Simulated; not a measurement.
# Mn2Br6F, r2SCAN: a self-consistent calculation at fixed positions

Program: an electronic-structure code (development build), plane waves with its own PAW datasets. The cell is a slab in vacuum. It was generated, and needn't be a real material.

## Input

Lengths are in Å, energies in eV and positions fractional. Keys for the starting density, mixing and convergence are left out.

```yaml
crystal:
  lattice:
    - [6.819919, 0.0, 0.0]
    - [3.310043, -5.828491, 0.0]
    - [0.0, 0.0, 19.79580927]
  atoms:
    - { symbol: Mn, position: [0.532934, 0.49024, 0.56814874], spin: 4.5 }
    - { symbol: Mn, position: [0.85141, 0.835973, 0.42938381], spin: -4.5 }
    - { symbol: Br, position: [0.321735, 0.330341, 0.43233286] }
    - { symbol: Br, position: [0.520625, 0.987619, 0.57061619] }
    - { symbol: Br, position: [0.039739, 0.006341, 0.56504375] }
    - { symbol: Br, position: [0.855287, 0.327815, 0.4294691] }
    - { symbol: Br, position: [0.02795, 0.484163, 0.56606467] }
    - { symbol: Br, position: [0.348159, 0.83535, 0.43220794] }
    - { symbol: F, position: [0.182586, 0.177206, 0.49588184] }
kpoints:
  mp_grid: { grid: [3, 3, 1], shift: [0.5, 0.0, 0.0] }
magnetization:
  spin_polarized: true
scf:
  occupations: { method: methfessel_paxton, width: 0.0197 }
hamiltonian:
  pseudopotentials: { kind: paw }
  xc: r2scan
efield:
  axis: 3
  dipole_correction: true
basis:
  ecutwfc: 500
```

## Result

- Free energy: -25368.9428 eV per cell, -2818.7714 eV per atom (its zero depends on the PAW datasets)
- Energy extrapolated to zero smearing: -25368.9429 eV per cell
- Valence electrons: 79
- k-points at the start of the run: 5
- Spin: collinear
- Total spin moment of the cell: about 1.0 μB

Electrons near each atom are the smooth valence density's integral over a sphere (radii in Å: Mn 1.40, Br 1.40, F 0.96). The spheres may overlap, only waves up to 11 Å⁻¹ are summed, and the values aren't ionic charges. The spin moments are the program's own, from other spheres that don't overlap.

| Atom | Electrons | Spin moment, μB |
|---|---|---|
| Mn 1 | 13.25 | 4.92 |
| Mn 2 | 13.27 | -4.99 |
| Br 3 | 5.96 | 0.06 |
| Br 4 | 5.98 | 0.07 |
| Br 5 | 5.95 | -0.09 |
| Br 6 | 5.97 | 0.22 |
| Br 7 | 5.97 | 0.16 |
| Br 8 | 5.97 | 0.17 |
| F 9 | 6.64 | 0.21 |

Long-wave Fourier components of the smooth valence density, as its integral over the cell times exp(-iG·r), in electrons:

| h k l | d, Å | Re | Im |
|---|---|---|---|
| 0 0 1 | 19.796 | -71.2 | -0.55 |
| 0 0 2 | 9.898 | 50.6 | 0.85 |
| 0 0 3 | 6.599 | -23.6 | -0.78 |
| 1 0 0 | 5.930 | 0.84 | 0.40 |
| 1 1 0 | 5.842 | -0.78 | -1.50 |
| 0 1 0 | 5.829 | -0.20 | -0.78 |
| 1 0 1 | 5.681 | 0.75 | -5.46 |
| 1 0 -1 | 5.681 | -2.71 | 5.85 |
| 1 1 1 | 5.603 | 4.50 | 6.01 |
| 1 1 -1 | 5.603 | -2.62 | -2.49 |
| 0 1 1 | 5.591 | 2.89 | -3.51 |
| 0 1 -1 | 5.591 | -2.83 | 5.91 |
| 1 0 2 | 5.087 | -1.70 | 8.25 |
| 1 0 -2 | 5.087 | 4.48 | -12.0 |

This state isn't known to be the ground state.
